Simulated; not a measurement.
# Cr2S2, PBE +U: a self-consistent calculation at fixed positions

Program: an electronic-structure code (development build), plane waves with its own PAW datasets. The cell is a known structure type with other elements put in, at an estimated volume. It was generated, and needn't be a real material.

## Input

Lengths are in Å, energies in eV and positions fractional. Keys for the starting density, mixing and convergence are left out.

```yaml
crystal:
  lattice:
    - [2.7430265, 2.7430265, 0.0]
    - [-2.7430265, 2.7430265, 0.0]
    - [0.0, 0.0, 5.48605301]
  atoms:
    - { symbol: Cr, position: [0.0, 0.0, 0.0], spin: 3.0 }
    - { symbol: Cr, position: [0.5, 0.5, 0.5], spin: 3.0 }
    - { symbol: S, position: [0.5, 0.0, 0.25] }
    - { symbol: S, position: [0.0, 0.5, 0.75] }
kpoints:
  mp_grid: { grid: [5, 5, 4], shift: [0.5, 0.5, 0.0] }
magnetization:
  spin_polarized: true
scf:
  occupations: { method: fermi_dirac, width: 0.0432 }
hamiltonian:
  pseudopotentials: { kind: paw }
  xc: pbe
  hubbard:
    sites: [{ species: Cr, l: d, u_eff: 2.86 }]
    projectors: all-electron-ortho-atomic
basis:
  ecutwfc: 420
```

## Result

- Free energy: -8558.4065 eV per cell, -2139.6016 eV per atom (its zero depends on the PAW datasets)
- Energy extrapolated to zero smearing: -8558.3982 eV per cell
- Valence electrons: 40
- k-points at the start of the run: 18
- Spin: collinear
- Total spin moment of the cell: about 8.0 μB

Electrons near each atom are the smooth valence density's integral over a sphere (radii in Å: Cr 1.40, S 1.32). The spheres may overlap, only waves up to 11 Å⁻¹ are summed, and the values aren't ionic charges. The spin moments are the program's own, from other spheres that don't overlap.

| Atom | Electrons | Spin moment, μB |
|---|---|---|
| Cr 1 | 13.25 | 3.48 |
| Cr 2 | 13.25 | 3.48 |
| S 3 | 5.51 | -0.19 |
| S 4 | 5.51 | -0.19 |

Long-wave Fourier components of the smooth valence density, as the integral over the cell of the density times exp(-iG·r), in electrons:

| h k l | d, Å | Re | Im |
|---|---|---|---|
| 1 0 1 | 3.167 | 19.4 | 5.82 |
| 1 0 -1 | 3.167 | 19.4 | -5.82 |
| 0 1 1 | 3.167 | 19.4 | -5.82 |
| 0 1 -1 | 3.167 | 19.4 | 5.82 |
| 0 0 2 | 2.743 | 13.3 | 0.00 |
| 1 1 0 | 2.743 | 13.3 | 0.00 |
| 1 -1 0 | 2.743 | 13.3 | 0.00 |
| 1 1 2 | 1.940 | 14.4 | 0.00 |
| 1 1 -2 | 1.940 | 14.4 | 0.00 |
| 1 -1 2 | 1.940 | 14.4 | 0.00 |
| 1 -1 -2 | 1.940 | 14.4 | 0.00 |
| 2 0 0 | 1.940 | 14.4 | 0.00 |
| 0 2 0 | 1.940 | 14.4 | 0.00 |
| 0 1 3 | 1.654 | 10.6 | 0.28 |

This state isn't known to be the ground state.
